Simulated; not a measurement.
# Tm4Br4, a composed functional: a self-consistent calculation at fixed positions

Program: an electronic-structure code (development build), plane waves with its own PAW datasets. The cell is a known structure type with other elements put in, at an estimated volume. It was generated, and needn't be a real material.

## Input

Lengths are in Å, energies in eV and positions fractional. Keys for the starting density, mixing and convergence are left out.

```yaml
crystal:
  lattice:
    - [-3.61848577, 3.61848577, 4.82395199]
    - [3.61848577, -3.61848577, 4.82395199]
    - [3.61848577, 3.61848577, -4.82395199]
  atoms:
    - { symbol: Tm, position: [0.0, 0.0, 0.0] }
    - { symbol: Tm, position: [0.0, 0.5, 0.0] }
    - { symbol: Tm, position: [0.5, 0.0, 0.5] }
    - { symbol: Tm, position: [0.0, 0.0, 0.5] }
    - { symbol: Br, position: [0.43, 0.18, 0.25] }
    - { symbol: Br, position: [0.18, 0.43, 0.75] }
    - { symbol: Br, position: [0.57, 0.82, 0.75] }
    - { symbol: Br, position: [0.82, 0.57, 0.25] }
kpoints:
  mp_grid: { grid: [3, 3, 4], shift: [0.0, 0.0, 0.0] }
magnetization:
  spin_polarized: false
scf:
  occupations: { method: cold, width: 0.1035 }
  lower_state_search: "off"
hamiltonian:
  pseudopotentials: { kind: paw }
  xc: { exchange: { slater: 0.7, b88: 0.3 }, correlation: lyp }
basis:
  ecutwfc: 420
```

## Result

- Free energy: -61567.4908 eV per cell, -7695.9363 eV per atom (its zero depends on the PAW datasets)
- Energy extrapolated to zero smearing: -61567.5945 eV per cell
- Valence electrons: 120
- k-points at the start of the run: 14
- Spin: not polarised

Electrons near each atom are the smooth valence density's integral over a sphere (radii in Å: Tm 1.40, Br 1.40). The spheres may overlap, only waves up to 11 Å⁻¹ are summed, and the values aren't ionic charges.

| Atom | Electrons |
|---|---|
| Tm 1 | 21.12 |
| Tm 2 | 21.12 |
| Tm 3 | 21.12 |
| Tm 4 | 21.12 |
| Br 5 | 6.25 |
| Br 6 | 6.25 |
| Br 7 | 6.25 |
| Br 8 | 6.25 |

Long-wave Fourier components of the smooth valence density, as its integral over the cell times exp(-iG·r), in electrons:

| h k l | d, Å | Re | Im |
|---|---|---|---|
| 0 1 0 | 5.789 | 35.3 | 0.00 |
| 0 1 -1 | 5.789 | -35.3 | 0.00 |
| 1 0 0 | 5.789 | 35.3 | 0.00 |
| 1 0 -1 | 5.789 | 35.3 | 0.00 |
| 1 -1 1 | 3.619 | -15.9 | 0.00 |
| 1 -1 -1 | 3.619 | 15.9 | 0.00 |
| 0 2 -1 | 3.510 | 11.2 | 0.00 |
| 1 1 0 | 3.510 | -11.2 | 0.00 |
| 1 1 -2 | 3.510 | 11.2 | 0.00 |
| 2 0 -1 | 3.510 | -11.2 | 0.00 |
| 0 1 1 | 3.068 | -34.7 | 0.00 |
| 0 1 -2 | 3.068 | 34.7 | 0.00 |
| 1 0 1 | 3.068 | 34.7 | 0.00 |
| 1 0 -2 | 3.068 | 34.7 | 0.00 |

This state isn't known to be the ground state.
